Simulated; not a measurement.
# Bi2H2O8, r2SCAN: a self-consistent calculation at fixed positions

Program: an electronic-structure code (development build), plane waves with its own PAW datasets. The cell is a known structure type with other elements put in, then strained and with its atoms displaced. It was generated, and needn't be a real material.

## Input

Lengths are in Å, energies in eV and positions fractional. Keys for the starting density, mixing and convergence are left out.

```yaml
crystal:
  lattice:
    - [3.656798, 0.023758, -0.088471]
    - [1.782807, -6.987467, -0.043012]
    - [0.127026, 0.000915, -5.499183]
  atoms:
    - { symbol: Bi, position: [0.304259, 0.37033, 0.74766] }
    - { symbol: Bi, position: [0.687927, 0.643483, 0.25231] }
    - { symbol: H, position: [0.069135, 0.838871, 0.743733] }
    - { symbol: H, position: [0.929609, 0.162482, 0.246928] }
    - { symbol: O, position: [0.988059, 0.991066, 0.003168] }
    - { symbol: O, position: [0.001954, 0.998525, 0.497716] }
    - { symbol: O, position: [0.615776, 0.779442, 0.745112] }
    - { symbol: O, position: [0.380341, 0.218787, 0.252131] }
    - { symbol: O, position: [0.159273, 0.654147, 0.525466] }
    - { symbol: O, position: [0.840436, 0.348921, 0.013165] }
    - { symbol: O, position: [0.804263, 0.352865, 0.494744] }
    - { symbol: O, position: [0.164656, 0.653757, 0.991253] }
kpoints:
  mp_grid: { grid: [5, 3, 4], shift: [0.5, 0.0, 0.0] }
magnetization:
  spin_polarized: false
scf:
  occupations: { method: gaussian, width: 0.229 }
  lower_state_search: "off"
hamiltonian:
  pseudopotentials: { kind: paw }
  xc: r2scan
basis:
  ecutwfc: 500
```

## Result

- Free energy: -29372.9125 eV per cell, -2447.7427 eV per atom (its zero depends on the PAW datasets)
- Energy extrapolated to zero smearing: -29372.6876 eV per cell
- Valence electrons: 80
- k-points at the start of the run: 31
- Spin: not polarised

Electrons near each atom are the smooth valence density's integral over a sphere (radii in Å: Bi 1.40, H 0.66, O 0.95). The spheres may overlap, only waves up to 11 Å⁻¹ are summed, and the values aren't ionic charges.

| Atom | Electrons |
|---|---|
| Bi 1 | 12.57 |
| Bi 2 | 12.52 |
| H 3 | 0.35 |
| H 4 | 0.33 |
| O 5 | 5.21 |
| O 6 | 5.21 |
| O 7 | 5.24 |
| O 8 | 5.24 |
| O 9 | 5.52 |
| O 10 | 5.51 |
| O 11 | 5.53 |
| O 12 | 5.53 |

Long-wave Fourier components of the smooth valence density, as its integral over the cell times exp(-iG·r), in electrons:

| h k l | d, Å | Re | Im |
|---|---|---|---|
| 0 1 0 | 6.999 | -15.5 | 1.30 |
| 0 0 1 | 5.495 | -0.55 | 0.34 |
| 0 1 1 | 4.322 | 3.28 | -1.09 |
| 0 1 -1 | 4.322 | -2.87 | 1.29 |
| 1 0 0 | 3.546 | 6.21 | 0.48 |
| 1 1 0 | 3.524 | 2.51 | 0.93 |
| 0 2 0 | 3.499 | -8.56 | 0.92 |
| 1 0 1 | 3.044 | 11.4 | 0.18 |
| 1 1 1 | 3.030 | -10.9 | 0.60 |
| 0 2 1 | 2.952 | -17.8 | 1.19 |
| 0 2 -1 | 2.951 | 17.8 | -0.79 |
| 1 0 -1 | 2.919 | -8.89 | -0.64 |
| 1 1 -1 | 2.907 | 9.42 | -0.14 |
| 1 -1 0 | 2.895 | 9.91 | -0.09 |

This state isn't known to be the ground state.
